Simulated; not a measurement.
# Ag6As4, a composed functional: a self-consistent calculation at fixed positions

Program: an electronic-structure code (development build), plane waves with its own PAW datasets. The cell is a known structure type with other elements put in, at an estimated volume. It was generated, and needn't be a real material.

## Input

Lengths are in Å, energies in eV and positions fractional. Keys for the starting density, mixing and convergence are left out.

```yaml
crystal:
  lattice:
    - [6.383572, 0.0, 0.0]
    - [0.0, 6.383572, 0.0]
    - [0.0, 0.0, 6.383572]
  atoms:
    - { symbol: Ag, position: [0.0, 0.5, 0.5] }
    - { symbol: Ag, position: [0.0, 0.5, 0.0] }
    - { symbol: Ag, position: [0.5, 0.0, 0.5] }
    - { symbol: Ag, position: [0.0, 0.0, 0.5] }
    - { symbol: Ag, position: [0.5, 0.0, 0.0] }
    - { symbol: Ag, position: [0.5, 0.5, 0.0] }
    - { symbol: As, position: [0.25, 0.25, 0.25] }
    - { symbol: As, position: [0.25, 0.75, 0.75] }
    - { symbol: As, position: [0.75, 0.75, 0.25] }
    - { symbol: As, position: [0.75, 0.25, 0.75] }
kpoints:
  mp_grid: { grid: [2, 2, 2], shift: [0, 0, 0] }
magnetization:
  spin_polarized: false
scf:
  occupations: { method: fermi_dirac, width: 0.0485 }
hamiltonian:
  pseudopotentials: { kind: paw }
  xc:
    exchange: hjs_pbesol
    correlation: pbesol
    exx: { coeff: 0.191, omega: 0.182 }
basis:
  ecutwfc: 420
```

## Result

The hybrid ran on the mesh above. Its free energy and density were then corrected to a 3×3×3 mesh, by adding the change that a PBEsol run showed between the two meshes.

- Free energy: -64521.3373 eV per cell, -6452.1337 eV per atom (its zero depends on the PAW datasets)
- Valence electrons: 174
- k-points at the start of the run: 4
- Spin: not polarised

Electrons near each atom are the smooth valence density's integral over a sphere (radii in Å: Ag 1.40, As 1.40). The spheres may overlap, only waves up to 11 Å⁻¹ are summed, and the values aren't ionic charges.

| Atom | Electrons |
|---|---|
| Ag 1 | 17.97 |
| Ag 2 | 17.97 |
| Ag 3 | 17.97 |
| Ag 4 | 17.97 |
| Ag 5 | 17.97 |
| Ag 6 | 17.97 |
| As 7 | 13.79 |
| As 8 | 13.79 |
| As 9 | 13.79 |
| As 10 | 13.79 |

Long-wave Fourier components of the smooth valence density, as its integral over the cell times exp(-iG·r), in electrons:

| h k l | d, Å | Re | Im |
|---|---|---|---|
| 0 1 1 | 4.514 | -31.1 | 0.00 |
| 0 1 -1 | 4.514 | -31.1 | 0.00 |
| 1 0 1 | 4.514 | -31.1 | 0.00 |
| 1 0 -1 | 4.514 | -31.1 | 0.00 |
| 1 1 0 | 4.514 | -31.1 | 0.00 |
| 1 -1 0 | 4.514 | -31.1 | 0.00 |
| 1 1 1 | 3.686 | 0.00 | 44.8 |
| 1 1 -1 | 3.686 | 0.00 | -44.8 |
| 1 -1 1 | 3.686 | 0.00 | -44.8 |
| 1 -1 -1 | 3.686 | 0.00 | 44.8 |
| 0 0 2 | 3.192 | 37.5 | 0.00 |
| 0 2 0 | 3.192 | 37.5 | 0.00 |
| 2 0 0 | 3.192 | 37.5 | 0.00 |
| 1 1 2 | 2.606 | -22.5 | 0.00 |

This state isn't known to be the ground state.
